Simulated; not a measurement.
# Be4K3AuF16Pb2, a composed functional: a self-consistent calculation at fixed positions

Program: an electronic-structure code (development build), plane waves with its own PAW datasets. The cell is a crystal's, with a point defect. It was generated, and needn't be a real material.

## Input

Lengths are in Å, energies in eV and positions fractional. Keys for the starting density, mixing and convergence are left out.

```yaml
crystal:
  lattice:
    - [5.486319, 3.11831, -6.992248]
    - [-2.808847, 4.72738, -0.029429]
    - [2.676096, 1.456578, 6.891437]
  atoms:
    - { symbol: Be, position: [0.082134, 0.498602, 0.294557] }
    - { symbol: Be, position: [0.600079, 0.033054, 0.811926] }
    - { symbol: Be, position: [0.400904, 0.016703, 0.181335] }
    - { symbol: Be, position: [0.905501, 0.502363, 0.678454] }
    - { symbol: K, position: [0.286597, 0.479409, 0.924492] }
    - { symbol: Au, position: [0.793041, 0.042175, 0.42549] }
    - { symbol: K, position: [0.207714, 0.01708, 0.58743] }
    - { symbol: K, position: [0.703315, 0.515418, 0.088466] }
    - { symbol: F, position: [0.171962, 0.51679, 0.170626] }
    - { symbol: F, position: [0.679629, 0.004046, 0.670569] }
    - { symbol: F, position: [0.311381, 0.007934, 0.341561] }
    - { symbol: F, position: [0.821819, 0.506318, 0.833195] }
    - { symbol: Pb, position: [0.999035, 0.976507, 0.984351] }
    - { symbol: Pb, position: [0.501752, 0.476923, 0.48887] }
    - { symbol: F, position: [0.500748, 0.231115, 0.782281] }
    - { symbol: F, position: [0.982761, 0.70752, 0.241134] }
    - { symbol: F, position: [0.510024, 0.809035, 0.804706] }
    - { symbol: F, position: [0.982835, 0.276014, 0.287543] }
    - { symbol: F, position: [0.23276, 0.462584, 0.527866] }
    - { symbol: F, position: [0.723307, 0.007209, 0.022277] }
    - { symbol: F, position: [0.004318, 0.27134, 0.705691] }
    - { symbol: F, position: [0.501665, 0.774394, 0.236833] }
    - { symbol: F, position: [0.282834, 0.008738, 0.943492] }
    - { symbol: F, position: [0.770499, 0.48852, 0.478279] }
    - { symbol: F, position: [0.014067, 0.712941, 0.700965] }
    - { symbol: F, position: [0.496127, 0.19997, 0.20788] }
kpoints:
  mp_grid: { grid: [2, 4, 3], shift: [0.5, 0.0, 0.0] }
magnetization:
  spin_polarized: false
scf:
  occupations: { method: fermi_dirac, width: 0.0842 }
  lower_state_search: "off"
hamiltonian:
  pseudopotentials: { kind: paw }
  xc: { exchange: { b88: 0.85, pbe: 0.15 }, correlation: pbe }
basis:
  ecutwfc: 420
```

## Result

- Free energy: -55045.4704 eV per cell, -2117.1335 eV per atom (its zero depends on the PAW datasets)
- Energy extrapolated to zero smearing: -55045.4704 eV per cell
- Valence electrons: 194
- k-points at the start of the run: 12
- Spin: not polarised

Electrons near each atom are the smooth valence density's integral over a sphere (radii in Å: Be 1.31, K 1.40, Au 1.40, F 0.96, Pb 1.40). The spheres may overlap, only waves up to 11 Å⁻¹ are summed, and the values aren't ionic charges.

| Atom | Electrons |
|---|---|
| Be 1 | 6.16 |
| Be 2 | 7.31 |
| Be 3 | 6.13 |
| Be 4 | 5.86 |
| K 5 | 7.87 |
| Au 6 | 17.48 |
| K 7 | 7.90 |
| K 8 | 7.86 |
| F 9 | 6.78 |
| F 10 | 6.74 |
| F 11 | 6.71 |
| F 12 | 6.72 |
| Pb 13 | 11.62 |
| Pb 14 | 11.65 |
| F 15 | 6.82 |
| F 16 | 6.80 |
| F 17 | 6.79 |
| F 18 | 6.76 |
| F 19 | 6.71 |
| F 20 | 6.75 |
| F 21 | 6.76 |
| F 22 | 6.74 |
| F 23 | 6.74 |
| F 24 | 6.76 |
| F 25 | 6.77 |
| F 26 | 6.86 |

Long-wave Fourier components of the smooth valence density, as its integral over the cell times exp(-iG·r), in electrons:

| h k l | d, Å | Re | Im |
|---|---|---|---|
| 1 0 0 | 8.597 | 2.42 | 10.4 |
| 1 0 -1 | 6.923 | 1.63 | -7.70 |
| 0 0 1 | 6.877 | -8.06 | -2.66 |
| 0 1 0 | 5.497 | 9.66 | -8.18 |
| 1 -1 0 | 4.671 | -0.71 | 4.99 |
| 1 1 0 | 4.592 | 0.53 | 9.50 |
| 2 0 -1 | 4.582 | 3.30 | -5.71 |
| 1 0 1 | 4.541 | 2.78 | -6.77 |
| 0 1 -1 | 4.349 | 4.44 | 8.90 |
| 1 1 -1 | 4.329 | -9.34 | 1.39 |
| 2 0 0 | 4.299 | 1.32 | 4.04 |
| 1 -1 -1 | 4.282 | -5.43 | -10.8 |
| 0 1 1 | 4.240 | 6.11 | 10.8 |
| 1 0 -2 | 3.767 | 4.76 | 9.51 |

This state isn't known to be the ground state.
